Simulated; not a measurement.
# Pr2Se2Te4, a composed functional: a self-consistent calculation at fixed positions

Program: an electronic-structure code (development build), plane waves with its own PAW datasets. The cell is strained, with displaced atoms. It was generated, and needn't be a real material.

## Input

Lengths are in Å, energies in eV and positions fractional. Keys for the starting density, mixing and convergence are left out.

```yaml
crystal:
  lattice:
    - [4.278321, -0.049752, -0.001175]
    - [2.285277, -12.360473, 0.069861]
    - [0.001177, 0.024044, -4.153138]
  atoms:
    - { symbol: Pr, position: [0.18613, 0.661024, 0.739018] }
    - { symbol: Pr, position: [0.881364, 0.352079, 0.275611] }
    - { symbol: Se, position: [0.267181, 0.40721, 0.703784] }
    - { symbol: Se, position: [0.651104, 0.575038, 0.243259] }
    - { symbol: Te, position: [0.861937, 0.151617, 0.720261] }
    - { symbol: Te, position: [0.049847, 0.847422, 0.274708] }
    - { symbol: Te, position: [0.591765, 0.856443, 0.747906] }
    - { symbol: Te, position: [0.413087, 0.153889, 0.227993] }
kpoints:
  mp_grid: { grid: [4, 2, 4], shift: [0.5, 0.0, 0.0] }
magnetization:
  spin_polarized: false
scf:
  occupations: { method: methfessel_paxton, width: 0.1663 }
hamiltonian:
  pseudopotentials: { kind: paw }
  xc: { exchange: r2scan, correlation: pbesol }
basis:
  ecutwfc: 500
```

## Result

- Free energy: -52909.5054 eV per cell, -6613.6882 eV per atom (its zero depends on the PAW datasets)
- Energy extrapolated to zero smearing: -52909.5113 eV per cell
- Valence electrons: 122
- k-points at the start of the run: 16
- Spin: not polarised

Electrons near each atom are the smooth valence density's integral over a sphere (radii in Å: Pr 1.40, Se 1.40, Te 1.40). The spheres may overlap, only waves up to 11 Å⁻¹ are summed, and the values aren't ionic charges.

| Atom | Electrons |
|---|---|
| Pr 1 | 10.38 |
| Pr 2 | 10.48 |
| Se 3 | 15.23 |
| Se 4 | 15.20 |
| Te 5 | 14.16 |
| Te 6 | 14.22 |
| Te 7 | 14.17 |
| Te 8 | 14.18 |

Long-wave Fourier components of the smooth valence density, as its integral over the cell times exp(-iG·r), in electrons:

| h k l | d, Å | Re | Im |
|---|---|---|---|
| 0 1 0 | 12.332 | -4.64 | -1.48 |
| 0 2 0 | 6.166 | -10.4 | 2.68 |
| 1 1 0 | 4.231 | 0.68 | 4.37 |
| 1 0 0 | 4.198 | -1.00 | 1.29 |
| 0 0 1 | 4.153 | -7.59 | -0.43 |
| 0 3 0 | 4.111 | -28.7 | 0.05 |
| 0 1 -1 | 3.950 | 2.07 | -0.64 |
| 0 1 1 | 3.922 | 2.27 | 3.98 |
| 1 2 0 | 3.832 | 0.62 | 12.0 |
| 1 -1 0 | 3.759 | 3.53 | 6.51 |
| 0 2 -1 | 3.463 | 8.54 | -3.21 |
| 0 2 1 | 3.426 | -8.20 | -7.48 |
| 1 3 0 | 3.270 | -11.1 | -17.2 |
| 1 -2 0 | 3.195 | -16.1 | -7.65 |

This state isn't known to be the ground state.
